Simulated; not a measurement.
# Ni2Se2, LDA +U with spin-orbit coupling: a self-consistent calculation at fixed positions

Program: an electronic-structure code (development build), plane waves with its own PAW datasets. The cell is strained, with displaced atoms. It was generated, and needn't be a real material.

## Input

Lengths are in Å, energies in eV and positions fractional. Keys for the starting density, mixing and convergence are left out.

```yaml
crystal:
  lattice:
    - [1.844371, 3.072837, 0.020277]
    - [-1.808361, 3.052047, -0.015929]
    - [0.052725, 0.003655, 5.12665]
  atoms:
    - { symbol: Ni, position: [0.976827, 0.960382, 0.007207], spin: 2, spin_axis: [0.51462, 0.8574, 0.00566] }
    - { symbol: Ni, position: [0.00525, 0.975367, 0.479553], spin: 2, spin_axis: [0.51462, 0.8574, 0.00566] }
    - { symbol: Se, position: [0.304741, 0.352297, 0.239836] }
    - { symbol: Se, position: [0.699328, 0.638849, 0.770475] }
kpoints:
  mp_grid: { grid: [6, 6, 4], shift: [0.5, 0.0, 0.5] }
magnetization:
  noncollinear: true
  spin_orbit: true
scf:
  occupations: { method: gaussian, width: 0.0988 }
hamiltonian:
  pseudopotentials: { kind: paw_fr }
  xc: lda
  hubbard:
    projectors: all-electron-ortho-atomic
    sites: [{ species: Ni, l: d, u_eff: 1.9 }]
basis:
  ecutwfc: 420
```

## Result

- Free energy: -22313.3428 eV per cell, -5578.3357 eV per atom (its zero depends on the PAW datasets)
- Energy extrapolated to zero smearing: -22313.3375 eV per cell
- Valence electrons: 68
- k-points at the start of the run: 144
- Spin: spinor wavefunctions, with every site's spin moment under 0.01 μB

Electrons near each atom are the smooth valence density's integral over a sphere (radii in Å: Ni 1.38, Se 1.40). The spheres may overlap, only waves up to 11 Å⁻¹ are summed, and the values aren't ionic charges.

| Atom | Electrons |
|---|---|
| Ni 1 | 18.23 |
| Ni 2 | 17.94 |
| Se 3 | 15.32 |
| Se 4 | 15.25 |

Eigenvalues of the Hubbard occupation matrices (spin and orbital together):

- Ni 1 3d: 0.78 0.78 0.83 0.83 0.94 0.94 0.96 0.96 0.96 0.96
- Ni 2 3d: 0.77 0.78 0.84 0.84 0.94 0.94 0.96 0.96 0.96 0.96

Long-wave Fourier components of the smooth valence density, as its integral over the cell times exp(-iG·r), in electrons:

| h k l | d, Å | Re | Im |
|---|---|---|---|
| 0 0 1 | 5.126 | 2.75 | -2.89 |
| 1 0 0 | 3.153 | 20.5 | 1.66 |
| 0 1 0 | 3.121 | 13.4 | 5.22 |
| 1 1 0 | 3.062 | 14.6 | 6.82 |
| 1 0 1 | 2.707 | -19.6 | 0.94 |
| 0 1 -1 | 2.686 | 13.9 | 4.29 |
| 1 0 -1 | 2.664 | 18.1 | 4.89 |
| 0 1 1 | 2.646 | -16.4 | -0.92 |
| 1 1 1 | 2.630 | 15.2 | 0.94 |
| 1 1 -1 | 2.627 | -18.8 | 4.71 |
| 0 0 2 | 2.563 | 5.62 | 3.31 |
| 1 0 2 | 2.006 | 22.9 | 2.78 |
| 0 1 -2 | 1.997 | 32.1 | 3.54 |
| 1 0 -2 | 1.971 | 27.7 | -0.15 |

This state isn't known to be the ground state.
